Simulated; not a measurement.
# YCo5, PBEsol: a self-consistent calculation at fixed positions

Program: an electronic-structure code (development build), plane waves with its own PAW datasets. The cell is disordered. It was generated, and needn't be a real material.

## Input

Lengths are in Å, energies in eV and positions fractional. Keys for the starting density, mixing and convergence are left out.

```yaml
crystal:
  lattice:
    - [4.498005, 0.329565, -0.850214]
    - [0.745127, 5.279803, -0.093921]
    - [-0.310246, -0.747049, 3.846381]
  atoms:
    - { symbol: "Y", position: [0.88812, 0.504463, 0.134114] }
    - { symbol: Co, position: [0.947986, 0.160753, 0.531613] }
    - { symbol: Co, position: [0.469253, 0.034032, 0.611143] }
    - { symbol: Co, position: [0.459949, 0.25459, 0.173738] }
    - { symbol: Co, position: [0.962091, 0.821617, 0.773089] }
    - { symbol: Co, position: [0.406255, 0.617397, 0.608828] }
kpoints:
  mp_grid: { grid: [4, 4, 5], shift: [0.5, 0.0, 0.5] }
magnetization:
  spin_polarized: false
scf:
  occupations: { method: fermi_dirac, width: 0.129 }
  lower_state_search: "off"
hamiltonian:
  pseudopotentials: { kind: paw }
  xc: pbesol
basis:
  ecutwfc: 420
```

## Result

- Free energy: -29255.4692 eV per cell, -4875.9115 eV per atom (its zero depends on the PAW datasets)
- Energy extrapolated to zero smearing: -29255.0496 eV per cell
- Valence electrons: 96
- k-points at the start of the run: 40
- Spin: not polarised

Electrons near each atom are the smooth valence density's integral over a sphere (radii in Å: Y 1.40, Co 1.39). The spheres may overlap, only waves up to 11 Å⁻¹ are summed, and the values aren't ionic charges.

| Atom | Electrons |
|---|---|
| Y 1 | 9.30 |
| Co 2 | 16.83 |
| Co 3 | 16.87 |
| Co 4 | 16.86 |
| Co 5 | 16.78 |
| Co 6 | 16.71 |

Long-wave Fourier components of the smooth valence density, as its integral over the cell times exp(-iG·r), in electrons:

| h k l | d, Å | Re | Im |
|---|---|---|---|
| 0 1 0 | 5.138 | 9.59 | -7.14 |
| 1 0 0 | 4.358 | -6.88 | -1.58 |
| 0 0 1 | 3.728 | -22.2 | 16.9 |
| 1 1 0 | 3.626 | 5.36 | 12.4 |
| 0 1 -1 | 3.293 | 12.5 | -11.9 |
| 1 0 -1 | 3.238 | 2.80 | -3.05 |
| 1 1 -1 | 3.144 | -12.4 | 4.34 |
| 1 -1 0 | 3.086 | 1.89 | -6.00 |
| 0 1 1 | 2.801 | -33.9 | 14.1 |
| 0 2 0 | 2.569 | -7.78 | -17.1 |
| 1 0 1 | 2.549 | 5.44 | 11.3 |
| 1 -1 -1 | 2.459 | 12.8 | -25.8 |
| 1 2 0 | 2.389 | -13.7 | 11.3 |
| 1 2 -1 | 2.340 | 28.1 | 36.9 |

This state isn't known to be the ground state.
